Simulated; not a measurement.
# N4P2Li2, r2SCAN: a self-consistent calculation at fixed positions

Program: an electronic-structure code (development build), plane waves with its own PAW datasets. The cell is strained, with displaced atoms. It was generated, and needn't be a real material.

## Input

Lengths are in Å, energies in eV and positions fractional. Keys for the starting density, mixing and convergence are left out.

```yaml
crystal:
  lattice:
    - [0.107228, 4.666999, 0.054461]
    - [4.632922, 0.107228, -0.224572]
    - [2.544775, 2.344748, -3.653856]
  atoms:
    - { symbol: "N", position: [0.393083, 0.304516, 0.729129] }
    - { symbol: "N", position: [0.725308, 0.132798, 0.227793] }
    - { symbol: "N", position: [0.887591, 0.985783, 0.722593] }
    - { symbol: "N", position: [0.046626, 0.613981, 0.277759] }
    - { symbol: P, position: [0.001146, 0.033931, 0.971618] }
    - { symbol: P, position: [0.785611, 0.231424, 0.484399] }
    - { symbol: Li, position: [0.501589, 0.550669, 0.992] }
    - { symbol: Li, position: [0.272644, 0.791159, 0.44991] }
kpoints:
  mp_grid: { grid: [5, 5, 5], shift: [0.5, 0.5, 0.5] }
magnetization:
  spin_polarized: false
scf:
  occupations: { method: fermi_dirac, width: 0.0384 }
  lower_state_search: "off"
hamiltonian:
  pseudopotentials: { kind: paw }
  xc: r2scan
basis:
  ecutwfc: 500
```

## Result

- Free energy: -3472.7059 eV per cell, -434.0882 eV per atom (its zero depends on the PAW datasets)
- Energy extrapolated to zero smearing: -3472.7059 eV per cell
- Valence electrons: 36
- k-points at the start of the run: 63
- Spin: not polarised

Electrons near each atom are the smooth valence density's integral over a sphere (radii in Å: N 1.02, P 1.39, Li 1.40). The spheres may overlap, only waves up to 11 Å⁻¹ are summed, and the values aren't ionic charges.

| Atom | Electrons |
|---|---|
| N 1 | 5.15 |
| N 2 | 5.32 |
| N 3 | 5.66 |
| N 4 | 5.26 |
| P 5 | 7.13 |
| P 6 | 8.03 |
| Li 7 | 3.18 |
| Li 8 | 3.20 |

Long-wave Fourier components of the smooth valence density, as the integral over the cell of the density times exp(-iG·r), in electrons:

| h k l | d, Å | Re | Im |
|---|---|---|---|
| 0 1 1 | 4.055 | 3.66 | 3.40 |
| 1 0 0 | 3.948 | 3.78 | 3.24 |
| 1 0 1 | 3.851 | 1.37 | -2.69 |
| 0 1 0 | 3.707 | 3.25 | -3.78 |
| 0 0 1 | 3.555 | -1.29 | -0.34 |
| 1 1 1 | 3.360 | 0.15 | -0.48 |
| 1 -1 0 | 3.203 | -0.33 | 2.04 |
| 1 1 2 | 2.508 | 5.12 | -10.9 |
| 1 -1 -1 | 2.489 | 4.18 | -10.1 |
| 1 1 0 | 2.381 | 6.02 | 7.82 |
| 2 0 1 | 2.331 | -3.85 | 0.52 |
| 0 2 1 | 2.306 | -3.36 | -0.85 |
| 1 -1 1 | 2.283 | 3.86 | 10.5 |
| 0 1 2 | 2.197 | -4.54 | 1.88 |

This state isn't known to be the ground state.
